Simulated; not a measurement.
# Ag2Fe2S4, PBE: a self-consistent calculation at fixed positions

Program: an electronic-structure code (development build), plane waves with its own PAW datasets. The cell is a known structure type with other elements put in, at an estimated volume. It was generated, and needn't be a real material.

## Input

Lengths are in Å, energies in eV and positions fractional. Keys for the starting density, mixing and convergence are left out.

```yaml
crystal:
  lattice:
    - [0.0, 5.382905, 0.0]
    - [5.382905, 0.0, 0.0]
    - [2.691453, 2.691453, -5.302365]
  atoms:
    - { symbol: Ag, position: [0.0, 0.0, 0.0] }
    - { symbol: Ag, position: [0.75, 0.25, 0.5] }
    - { symbol: Fe, position: [0.5, 0.5, 0.0] }
    - { symbol: Fe, position: [0.25, 0.75, 0.5] }
    - { symbol: S, position: [0.375, 0.3854, 0.75] }
    - { symbol: S, position: [0.6146, 0.125, 0.25] }
    - { symbol: S, position: [0.875, 0.8646, 0.75] }
    - { symbol: S, position: [0.1354, 0.625, 0.25] }
kpoints:
  mp_grid: { grid: [4, 4, 4], shift: [0.0, 0.0, 0.5] }
magnetization:
  spin_polarized: false
scf:
  occupations: { method: fermi_dirac }
  lower_state_search: "off"
hamiltonian:
  pseudopotentials: { kind: paw }
  xc: pbe
basis:
  ecutwfc: 420
```

## Result

- Free energy: -27750.0833 eV per cell, -3468.7604 eV per atom (its zero depends on the PAW datasets)
- Energy extrapolated to zero smearing: -27749.9352 eV per cell
- Valence electrons: 94
- k-points at the start of the run: 11
- Spin: not polarised

Electrons near each atom are the smooth valence density's integral over a sphere (radii in Å: Ag 1.40, Fe 1.40, S 1.32). The spheres may overlap, only waves up to 11 Å⁻¹ are summed, and the values aren't ionic charges.

| Atom | Electrons |
|---|---|
| Ag 1 | 18.37 |
| Ag 2 | 18.37 |
| Fe 3 | 15.72 |
| Fe 4 | 15.72 |
| S 5 | 5.50 |
| S 6 | 5.50 |
| S 7 | 5.50 |
| S 8 | 5.50 |

Long-wave Fourier components of the smooth valence density, as its integral over the cell times exp(-iG·r), in electrons:

| h k l | d, Å | Re | Im |
|---|---|---|---|
| 0 1 0 | 4.800 | 1.73 | -1.73 |
| 0 1 1 | 4.800 | 1.73 | 1.73 |
| 1 0 0 | 4.800 | 1.73 | 1.73 |
| 1 0 1 | 4.800 | 1.73 | -1.73 |
| 1 1 2 | 3.092 | 48.9 | -10.9 |
| 1 1 0 | 3.092 | 48.9 | 10.9 |
| 1 -1 1 | 3.092 | 48.9 | 10.9 |
| 1 -1 -1 | 3.092 | 48.9 | -10.9 |
| 0 1 2 | 2.955 | 1.42 | -1.42 |
| 1 0 2 | 2.955 | 1.42 | 1.42 |
| 0 1 -1 | 2.955 | 1.42 | 1.42 |
| 1 0 -1 | 2.955 | 1.42 | -1.42 |
| 0 2 1 | 2.692 | 36.2 | 0.00 |
| 2 0 1 | 2.692 | 36.2 | 0.00 |

This state isn't known to be the ground state.
